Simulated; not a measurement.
# Br4, PBE with spin-orbit coupling: a self-consistent calculation at fixed positions

Program: an electronic-structure code (development build), plane waves with its own PAW datasets. The cell is a known structure type with other elements put in, at an estimated volume. It was generated, and needn't be a real material.

## Input

Lengths are in Å, energies in eV and positions fractional. Keys for the starting density, mixing and convergence are left out.

```yaml
crystal:
  lattice:
    - [3.234541, 2.313492, 0.0]
    - [3.234541, -2.313492, 0.0]
    - [0.0, 0.0, -8.583301]
  atoms:
    - { symbol: Br, position: [0.1237, 0.8763, 0.8975] }
    - { symbol: Br, position: [0.3763, 0.6237, 0.3975] }
    - { symbol: Br, position: [0.8763, 0.1237, 0.1025] }
    - { symbol: Br, position: [0.6237, 0.3763, 0.6025] }
kpoints:
  mp_grid: { grid: [5, 5, 2], shift: [0.0, 0.0, 0.5] }
magnetization:
  noncollinear: true
  spin_orbit: true
scf:
  occupations: { method: fermi_dirac }
hamiltonian:
  pseudopotentials: { kind: paw_fr }
  xc: pbe
basis:
  ecutwfc: 420
```

## Result

- Free energy: -11132.9282 eV per cell, -2783.2320 eV per atom (its zero depends on the PAW datasets)
- Energy extrapolated to zero smearing: -11132.9282 eV per cell
- Valence electrons: 28
- k-points at the start of the run: 9
- Spin: spinor wavefunctions, with every site's spin moment under 0.01 μB

Electrons near each atom are the smooth valence density's integral over a sphere (radii in Å: Br 1.40). The spheres may overlap, only waves up to 11 Å⁻¹ are summed, and the values aren't ionic charges.

| Atom | Electrons |
|---|---|
| Br 1 | 6.25 |
| Br 2 | 6.25 |
| Br 3 | 6.25 |
| Br 4 | 6.25 |

Long-wave Fourier components of the smooth valence density, as its integral over the cell times exp(-iG·r), in electrons:

| h k l | d, Å | Re | Im |
|---|---|---|---|
| 0 0 2 | 4.292 | 5.02 | 0.00 |
| 0 1 1 | 3.447 | 7.85 | 0.00 |
| 0 1 -1 | 3.447 | 7.85 | 0.00 |
| 1 0 1 | 3.447 | 7.85 | 0.00 |
| 1 0 -1 | 3.447 | 7.85 | 0.00 |
| 1 1 0 | 3.235 | 12.3 | 0.00 |
| 0 1 2 | 2.830 | -6.78 | 0.00 |
| 0 1 -2 | 2.830 | 6.78 | 0.00 |
| 1 0 2 | 2.830 | 6.78 | 0.00 |
| 1 0 -2 | 2.830 | -6.78 | 0.00 |
| 1 1 2 | 2.583 | 2.35 | 0.00 |
| 1 1 -2 | 2.583 | 2.35 | 0.00 |
| 1 -1 0 | 2.313 | 0.26 | 0.00 |
| 0 1 3 | 2.278 | -1.79 | 0.00 |

This state isn't known to be the ground state.
